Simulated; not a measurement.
# Pd4Se8, PBE: a self-consistent calculation at fixed positions

Program: an electronic-structure code (development build), plane waves with its own PAW datasets. The cell is a crystal's, with a point defect. It was generated, and needn't be a real material.

## Input

Lengths are in Å, energies in eV and positions fractional. Keys for the starting density, mixing and convergence are left out.

```yaml
crystal:
  lattice:
    - [5.729169, 0.023555, -0.044654]
    - [0.024056, 6.024739, -0.03363]
    - [-0.059801, -0.044099, 7.645754]
  atoms:
    - { symbol: Pd, position: [0.004963, 0.014814, 0.994293] }
    - { symbol: Pd, position: [0.498345, 0.006249, 0.504548] }
    - { symbol: Se, position: [0.490215, 0.491203, 0.001536] }
    - { symbol: Pd, position: [0.989204, 0.497262, 0.488655] }
    - { symbol: Pd, position: [0.100917, 0.127528, 0.407955] }
    - { symbol: Se, position: [0.379133, 0.880083, 0.889134] }
    - { symbol: Se, position: [0.610805, 0.378877, 0.606311] }
    - { symbol: Se, position: [0.883917, 0.615176, 0.095123] }
    - { symbol: Se, position: [0.868938, 0.869423, 0.590781] }
    - { symbol: Se, position: [0.639008, 0.124808, 0.11146] }
    - { symbol: Se, position: [0.400439, 0.604791, 0.384213] }
    - { symbol: Se, position: [0.109821, 0.374613, 0.904819] }
kpoints:
  mp_grid: { grid: [3, 3, 3], shift: [0.5, 0.5, 0.5] }
magnetization:
  spin_polarized: false
scf:
  occupations: { method: fermi_dirac }
  lower_state_search: "off"
hamiltonian:
  pseudopotentials: { kind: paw }
  xc: pbe
basis:
  ecutwfc: 420
```

## Result

- Free energy: -71642.7368 eV per cell, -5970.2281 eV per atom (its zero depends on the PAW datasets)
- Energy extrapolated to zero smearing: -71642.6476 eV per cell
- Valence electrons: 200
- k-points at the start of the run: 14
- Spin: not polarised

Electrons near each atom are the smooth valence density's integral over a sphere (radii in Å: Pd 1.40, Se 1.40). The spheres may overlap, only waves up to 11 Å⁻¹ are summed, and the values aren't ionic charges.

| Atom | Electrons |
|---|---|
| Pd 1 | 17.44 |
| Pd 2 | 17.38 |
| Se 3 | 15.10 |
| Pd 4 | 17.40 |
| Pd 5 | 17.27 |
| Se 6 | 14.92 |
| Se 7 | 14.98 |
| Se 8 | 14.99 |
| Se 9 | 15.05 |
| Se 10 | 14.97 |
| Se 11 | 14.89 |
| Se 12 | 15.11 |

Long-wave Fourier components of the smooth valence density, as the integral over the cell of the density times exp(-iG·r), in electrons:

| h k l | d, Å | Re | Im |
|---|---|---|---|
| 0 0 1 | 7.645 | -3.81 | -2.04 |
| 0 1 0 | 6.024 | 0.69 | -6.27 |
| 1 0 0 | 5.729 | 3.87 | 2.87 |
| 0 1 -1 | 4.758 | 0.84 | -3.11 |
| 0 1 1 | 4.706 | -2.33 | 2.83 |
| 1 0 -1 | 4.619 | 0.98 | -0.70 |
| 1 0 1 | 4.550 | 4.48 | -4.81 |
| 1 1 0 | 4.168 | -0.17 | -3.29 |
| 1 -1 0 | 4.135 | 2.22 | 2.57 |
| 0 0 2 | 3.822 | 81.0 | 3.31 |
| 1 1 -1 | 3.689 | 11.1 | 2.17 |
| 1 -1 -1 | 3.642 | 2.98 | 2.80 |
| 1 -1 1 | 3.632 | 9.88 | 0.97 |
| 1 1 1 | 3.630 | 14.4 | -2.25 |

This state isn't known to be the ground state.
